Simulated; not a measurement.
# Bi2IO4Lu, PBE: a self-consistent calculation at fixed positions

Program: an electronic-structure code (development build), plane waves with its own PAW datasets. The cell is strained, with displaced atoms. It was generated, and needn't be a real material.

## Input

Lengths are in Å, energies in eV and positions fractional. Keys for the starting density, mixing and convergence are left out.

```yaml
crystal:
  lattice:
    - [3.733441, -0.039004, 0.003193]
    - [-0.039004, 3.754848, 0.047088]
    - [0.007871, 0.116087, 9.32103]
  atoms:
    - { symbol: Bi, position: [0.479808, 0.480099, 0.733433] }
    - { symbol: Bi, position: [0.435879, 0.433801, 0.246452] }
    - { symbol: I, position: [0.950922, 0.001003, 0.52549] }
    - { symbol: O, position: [0.461897, 0.959846, 0.847011] }
    - { symbol: O, position: [0.958094, 0.512566, 0.884377] }
    - { symbol: O, position: [0.512116, 0.972763, 0.167362] }
    - { symbol: O, position: [0.998556, 0.457989, 0.146151] }
    - { symbol: Lu, position: [0.973898, 0.015361, 0.012373] }
kpoints:
  mp_grid: { grid: [5, 5, 2], shift: [0.0, 0.5, 0.0] }
magnetization:
  spin_polarized: false
scf:
  occupations: { method: fermi_dirac }
  lower_state_search: "off"
hamiltonian:
  pseudopotentials: { kind: paw }
  xc: pbe
basis:
  ecutwfc: 420
```

## Result

- Free energy: -49310.0082 eV per cell, -6163.7510 eV per atom (its zero depends on the PAW datasets)
- Energy extrapolated to zero smearing: -49310.0082 eV per cell
- Valence electrons: 96
- k-points at the start of the run: 26
- Spin: not polarised

Electrons near each atom are the smooth valence density's integral over a sphere (radii in Å: Bi 1.40, I 1.40, O 0.95, Lu 1.40). The spheres may overlap, only waves up to 11 Å⁻¹ are summed, and the values aren't ionic charges.

| Atom | Electrons |
|---|---|
| Bi 1 | 12.83 |
| Bi 2 | 13.43 |
| I 3 | 15.19 |
| O 4 | 5.74 |
| O 5 | 5.72 |
| O 6 | 5.88 |
| O 7 | 5.92 |
| Lu 8 | 23.16 |

Long-wave Fourier components of the smooth valence density, as its integral over the cell times exp(-iG·r), in electrons:

| h k l | d, Å | Re | Im |
|---|---|---|---|
| 0 0 1 | 9.319 | 20.9 | -0.35 |
| 0 0 2 | 4.659 | 6.22 | -9.51 |
| 0 1 0 | 3.753 | 12.8 | -5.77 |
| 1 0 0 | 3.733 | 12.1 | 2.41 |
| 0 1 1 | 3.512 | 2.47 | -1.04 |
| 1 0 1 | 3.468 | 7.68 | -0.50 |
| 1 0 -1 | 3.463 | 12.1 | 0.87 |
| 0 1 -1 | 3.452 | 10.8 | -1.00 |
| 0 0 3 | 3.106 | -6.13 | 4.53 |
| 0 1 2 | 2.959 | 35.3 | -1.97 |
| 1 0 2 | 2.916 | 44.2 | 5.80 |
| 1 0 -2 | 2.910 | 41.8 | 13.8 |
| 0 1 -2 | 2.888 | 39.5 | 5.77 |
| 1 -1 0 | 2.675 | 21.7 | 7.62 |

This state isn't known to be the ground state.
